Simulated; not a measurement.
# Sn4Zr2, PBE: a self-consistent calculation at fixed positions

Program: an electronic-structure code (development build), plane waves with its own PAW datasets. The cell is a known structure type with other elements put in, then strained and with its atoms displaced. It was generated, and needn't be a real material.

## Input

Lengths are in Å, energies in eV and positions fractional. Keys for the starting density, mixing and convergence are left out.

```yaml
crystal:
  lattice:
    - [-0.019719, 4.07724, 4.246848]
    - [4.218652, -0.046635, 4.273764]
    - [4.22954, 4.115045, -0.057524]
  atoms:
    - { symbol: Sn, position: [0.630636, 0.626175, 0.626854] }
    - { symbol: Sn, position: [0.116098, 0.627922, 0.627786] }
    - { symbol: Sn, position: [0.629561, 0.634212, 0.117939] }
    - { symbol: Sn, position: [0.621017, 0.123818, 0.628442] }
    - { symbol: Zr, position: [0.998582, 0.002877, 0.992525] }
    - { symbol: Zr, position: [0.26641, 0.232122, 0.26937] }
kpoints:
  mp_grid: { grid: [4, 4, 4], shift: [0.0, 0.5, 0.5] }
magnetization:
  spin_polarized: false
scf:
  occupations: { method: fermi_dirac }
  lower_state_search: "off"
hamiltonian:
  pseudopotentials: { kind: paw }
  xc: pbe
basis:
  ecutwfc: 420
```

## Result

- Free energy: -32463.0442 eV per cell, -5410.5074 eV per atom (its zero depends on the PAW datasets)
- Energy extrapolated to zero smearing: -32462.9403 eV per cell
- Valence electrons: 80
- k-points at the start of the run: 32
- Spin: not polarised

Electrons near each atom are the smooth valence density's integral over a sphere (radii in Å: Sn 1.40, Zr 1.40). The spheres may overlap, only waves up to 11 Å⁻¹ are summed, and the values aren't ionic charges.

| Atom | Electrons |
|---|---|
| Sn 1 | 12.34 |
| Sn 2 | 12.33 |
| Sn 3 | 12.32 |
| Sn 4 | 12.33 |
| Zr 5 | 9.78 |
| Zr 6 | 9.78 |

Long-wave Fourier components of the smooth valence density, as its integral over the cell times exp(-iG·r), in electrons:

| h k l | d, Å | Re | Im |
|---|---|---|---|
| 0 0 1 | 4.904 | -7.17 | 8.05 |
| 0 1 0 | 4.889 | -5.07 | 7.39 |
| 1 0 0 | 4.846 | -6.98 | 7.67 |
| 1 1 1 | 4.816 | -5.46 | -6.84 |
| 1 1 0 | 4.288 | -2.07 | -0.12 |
| 0 1 1 | 4.234 | -0.29 | 0.32 |
| 1 0 1 | 4.119 | -0.80 | 2.25 |
| 1 0 -1 | 3.024 | 11.7 | 0.07 |
| 1 2 1 | 3.002 | 11.7 | -0.32 |
| 0 1 -1 | 3.001 | 11.5 | 1.61 |
| 1 -1 0 | 2.956 | 11.3 | -1.82 |
| 1 1 2 | 2.949 | 11.2 | -0.40 |
| 2 1 1 | 2.941 | 11.2 | -1.13 |
| 1 1 -1 | 2.592 | 15.5 | -15.0 |

This state isn't known to be the ground state.
